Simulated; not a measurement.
# Co3Ga4Er4, PBE: a self-consistent calculation at fixed positions

Program: an electronic-structure code (development build), plane waves with its own PAW datasets. The cell is a crystal's, with a point defect. It was generated, and needn't be a real material.

## Input

Lengths are in Å, energies in eV and positions fractional. Keys for the starting density, mixing and convergence are left out.

```yaml
crystal:
  lattice:
    - [6.947123, -0.049477, -0.149375]
    - [-0.030865, 4.401877, -0.001606]
    - [-0.149525, -0.002577, 6.955238]
  atoms:
    - { symbol: Co, position: [0.82032, 0.265113, 0.60309] }
    - { symbol: Co, position: [0.728078, 0.783215, 0.114231] }
    - { symbol: Co, position: [0.215491, 0.760687, 0.396069] }
    - { symbol: Ga, position: [0.156139, 0.285987, 0.594443] }
    - { symbol: Ga, position: [0.321467, 0.712091, 0.094873] }
    - { symbol: Ga, position: [0.707296, 0.283256, 0.914861] }
    - { symbol: Ga, position: [0.816416, 0.742182, 0.41216] }
    - { symbol: Er, position: [0.966761, 0.238039, 0.174476] }
    - { symbol: Er, position: [0.483471, 0.751618, 0.691074] }
    - { symbol: Er, position: [0.490459, 0.24121, 0.301721] }
    - { symbol: Er, position: [0.995158, 0.720955, 0.814967] }
kpoints:
  mp_grid: { grid: [3, 4, 3], shift: [0.5, 0.0, 0.5] }
magnetization:
  spin_polarized: false
scf:
  occupations: { method: fermi_dirac }
  lower_state_search: "off"
hamiltonian:
  pseudopotentials: { kind: paw }
  xc: pbe
basis:
  ecutwfc: 420
```

## Result

- Free energy: -78857.2767 eV per cell, -7168.8433 eV per atom (its zero depends on the PAW datasets)
- Energy extrapolated to zero smearing: -78856.1500 eV per cell
- Valence electrons: 191
- k-points at the start of the run: 19
- Spin: not polarised

Electrons near each atom are the smooth valence density's integral over a sphere (radii in Å: Co 1.39, Ga 1.40, Er 1.40). The spheres may overlap, only waves up to 11 Å⁻¹ are summed, and the values aren't ionic charges.

| Atom | Electrons |
|---|---|
| Co 1 | 16.77 |
| Co 2 | 16.89 |
| Co 3 | 16.69 |
| Ga 4 | 12.17 |
| Ga 5 | 12.17 |
| Ga 6 | 12.35 |
| Ga 7 | 12.40 |
| Er 8 | 20.23 |
| Er 9 | 20.05 |
| Er 10 | 20.08 |
| Er 11 | 20.15 |

Long-wave Fourier components of the smooth valence density, as its integral over the cell times exp(-iG·r), in electrons:

| h k l | d, Å | Re | Im |
|---|---|---|---|
| 0 0 1 | 6.950 | -9.87 | -10.6 |
| 1 0 0 | 6.942 | 11.0 | 18.0 |
| 1 0 -1 | 5.021 | 7.54 | 8.28 |
| 1 0 1 | 4.809 | -1.22 | 21.8 |
| 0 1 0 | 4.402 | -5.87 | 14.4 |
| 1 -1 0 | 3.741 | -20.7 | 10.1 |
| 0 1 -1 | 3.721 | 13.1 | 16.3 |
| 0 1 1 | 3.717 | -13.0 | -0.94 |
| 1 1 0 | 3.694 | 13.7 | -5.25 |
| 0 0 2 | 3.475 | -19.1 | -16.7 |
| 2 0 0 | 3.471 | 2.63 | 14.7 |
| 1 -1 -1 | 3.325 | 5.84 | 13.2 |
| 1 1 -1 | 3.295 | -7.78 | 0.18 |
| 1 -1 1 | 3.264 | -1.76 | -8.79 |

This state isn't known to be the ground state.
